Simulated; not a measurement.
# Co2F4, PBEsol with spin-orbit coupling: a self-consistent calculation at fixed positions

Program: an electronic-structure code (development build), plane waves with its own PAW datasets. The cell is strained, with displaced atoms. It was generated, and needn't be a real material.

## Input

Lengths are in Å, energies in eV and positions fractional. Keys for the starting density, mixing and convergence are left out.

```yaml
crystal:
  lattice:
    - [4.677422, 0.104861, -0.131572]
    - [0.104861, 4.457172, -0.069677]
    - [-0.089102, -0.047187, 3.075306]
  atoms:
    - { symbol: Co, position: [0.002926, 0.990217, 0.002827], spin: 3, spin_axis: [-0.02896, -0.01534, 0.99946] }
    - { symbol: Co, position: [0.510383, 0.492374, 0.51353], spin: 3, spin_axis: [-0.02896, -0.01534, 0.99946] }
    - { symbol: F, position: [0.305416, 0.310376, 0.013069] }
    - { symbol: F, position: [0.190335, 0.830307, 0.481562] }
    - { symbol: F, position: [0.682221, 0.703217, 0.977633] }
    - { symbol: F, position: [0.813257, 0.173576, 0.507117] }
kpoints:
  mp_grid: { grid: [4, 4, 6], shift: [0.0, 0.5, 0.5] }
magnetization:
  noncollinear: true
  spin_orbit: true
scf:
  occupations: { method: fermi_dirac }
hamiltonian:
  pseudopotentials: { kind: paw_fr }
  xc: pbesol
basis:
  ecutwfc: 420
```

## Result

- Free energy: -13386.3508 eV per cell, -2231.0585 eV per atom (its zero depends on the PAW datasets)
- Energy extrapolated to zero smearing: -13386.2250 eV per cell
- Valence electrons: 62
- k-points at the start of the run: 96
- Spin: spinor wavefunctions
- Total spin moment of the cell: about (-0.1, -0.1, 0.0) μB

Electrons near each atom are the smooth valence density's integral over a sphere (radii in Å: Co 1.39, F 0.96). The spheres may overlap, only waves up to 11 Å⁻¹ are summed, and the values aren't ionic charges. The spin moments are the program's own, under a smooth weight round each atom that overlaps its neighbours', so an atom can show some of a neighbour's spin and they needn't add up to the total.

| Atom | Electrons | Spin moment (x, y, z), μB |
|---|---|---|
| Co 1 | 17.20 | 1.33, 0.20, 1.99 |
| Co 2 | 16.90 | -1.39, -0.28, -1.99 |
| F 3 | 6.73 | -0.08, -0.02, -0.11 |
| F 4 | 6.78 | 0.14, 0.02, 0.21 |
| F 5 | 6.75 | -0.09, -0.02, -0.13 |
| F 6 | 6.76 | 0.07, 0.01, 0.12 |

Long-wave Fourier components of the smooth valence density, as the integral over the cell of the density times exp(-iG·r), in electrons:

| h k l | d, Å | Re | Im |
|---|---|---|---|
| 1 0 0 | 4.668 | 0.01 | 0.43 |
| 0 1 0 | 4.452 | 1.78 | 0.29 |
| 1 1 0 | 3.296 | 28.7 | 0.11 |
| 1 -1 0 | 3.152 | 29.3 | -1.56 |
| 0 0 1 | 3.071 | 0.03 | 0.78 |
| 1 0 -1 | 2.634 | 17.5 | 0.34 |
| 0 1 -1 | 2.563 | 15.2 | 2.85 |
| 1 0 1 | 2.502 | 13.5 | -2.53 |
| 0 1 1 | 2.494 | 14.4 | 0.04 |
| 2 0 0 | 2.334 | 8.38 | -2.18 |
| 1 1 -1 | 2.318 | -16.4 | 0.72 |
| 0 2 0 | 2.226 | 9.08 | 3.00 |
| 1 -1 -1 | 2.219 | 14.8 | -0.11 |
| 1 1 1 | 2.181 | -14.4 | 1.07 |

This state isn't known to be the ground state.
